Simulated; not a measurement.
# Ni2La3N3B2, revPBE: a self-consistent calculation at fixed positions

Program: an electronic-structure code (development build), plane waves with its own PAW datasets. The cell is strained, with displaced atoms. It was generated, and needn't be a real material.

## Input

Lengths are in Å, energies in eV and positions fractional. Keys for the starting density, mixing and convergence are left out.

```yaml
crystal:
  lattice:
    - [0.032574, 3.62537, -0.10668]
    - [3.710402, 0.032574, 0.015063]
    - [1.829751, 2.124558, -9.964242]
  atoms:
    - { symbol: Ni, position: [0.254978, 0.744684, 0.511731] }
    - { symbol: Ni, position: [0.728171, 0.250731, 0.497375] }
    - { symbol: La, position: [0.619869, 0.61369, 0.747344] }
    - { symbol: La, position: [0.347309, 0.373422, 0.253041] }
    - { symbol: "N", position: [0.117649, 0.134061, 0.739488] }
    - { symbol: "N", position: [0.886382, 0.870185, 0.266956] }
    - { symbol: "N", position: [0.514548, 0.501996, 0.991663] }
    - { symbol: La, position: [0.028275, 0.987771, 0.003663] }
    - { symbol: B, position: [0.210476, 0.199674, 0.554317] }
    - { symbol: B, position: [0.77155, 0.77437, 0.446353] }
kpoints:
  mp_grid: { grid: [5, 5, 2], shift: [0.5, 0.5, 0.0] }
magnetization:
  spin_polarized: false
scf:
  occupations: { method: fermi_dirac }
  lower_state_search: "off"
hamiltonian:
  pseudopotentials: { kind: paw }
  xc: revpbe
basis:
  ecutwfc: 420
```

## Result

- Free energy: -31932.5373 eV per cell, -3193.2537 eV per atom (its zero depends on the PAW datasets)
- Energy extrapolated to zero smearing: -31932.4870 eV per cell
- Valence electrons: 90
- k-points at the start of the run: 26
- Spin: not polarised

Electrons near each atom are the smooth valence density's integral over a sphere (radii in Å: Ni 1.38, La 1.40, N 1.02, B 1.15). The spheres may overlap, only waves up to 11 Å⁻¹ are summed, and the values aren't ionic charges.

| Atom | Electrons |
|---|---|
| Ni 1 | 18.76 |
| Ni 2 | 18.75 |
| La 3 | 8.40 |
| La 4 | 8.38 |
| N 5 | 4.79 |
| N 6 | 4.83 |
| N 7 | 4.81 |
| La 8 | 8.36 |
| B 9 | 3.48 |
| B 10 | 3.41 |

Long-wave Fourier components of the smooth valence density, as its integral over the cell times exp(-iG·r), in electrons:

| h k l | d, Å | Re | Im |
|---|---|---|---|
| 0 0 1 | 9.905 | -26.6 | 1.07 |
| 0 0 2 | 4.953 | 23.9 | -1.31 |
| 0 1 0 | 3.652 | -0.93 | 0.13 |
| 0 1 1 | 3.640 | -0.97 | -0.30 |
| 1 0 1 | 3.599 | 2.33 | -1.75 |
| 1 0 0 | 3.524 | -1.61 | -1.41 |
| 0 0 3 | 3.302 | -19.0 | 2.58 |
| 1 0 2 | 3.257 | -5.57 | -0.17 |
| 0 1 -1 | 3.247 | 1.63 | 0.89 |
| 0 1 2 | 3.222 | 2.67 | 0.17 |
| 1 0 -1 | 3.098 | 1.77 | 0.54 |
| 1 0 3 | 2.755 | 9.46 | -0.45 |
| 0 1 -2 | 2.720 | 0.36 | 0.86 |
| 0 1 3 | 2.696 | -0.50 | 0.33 |

This state isn't known to be the ground state.
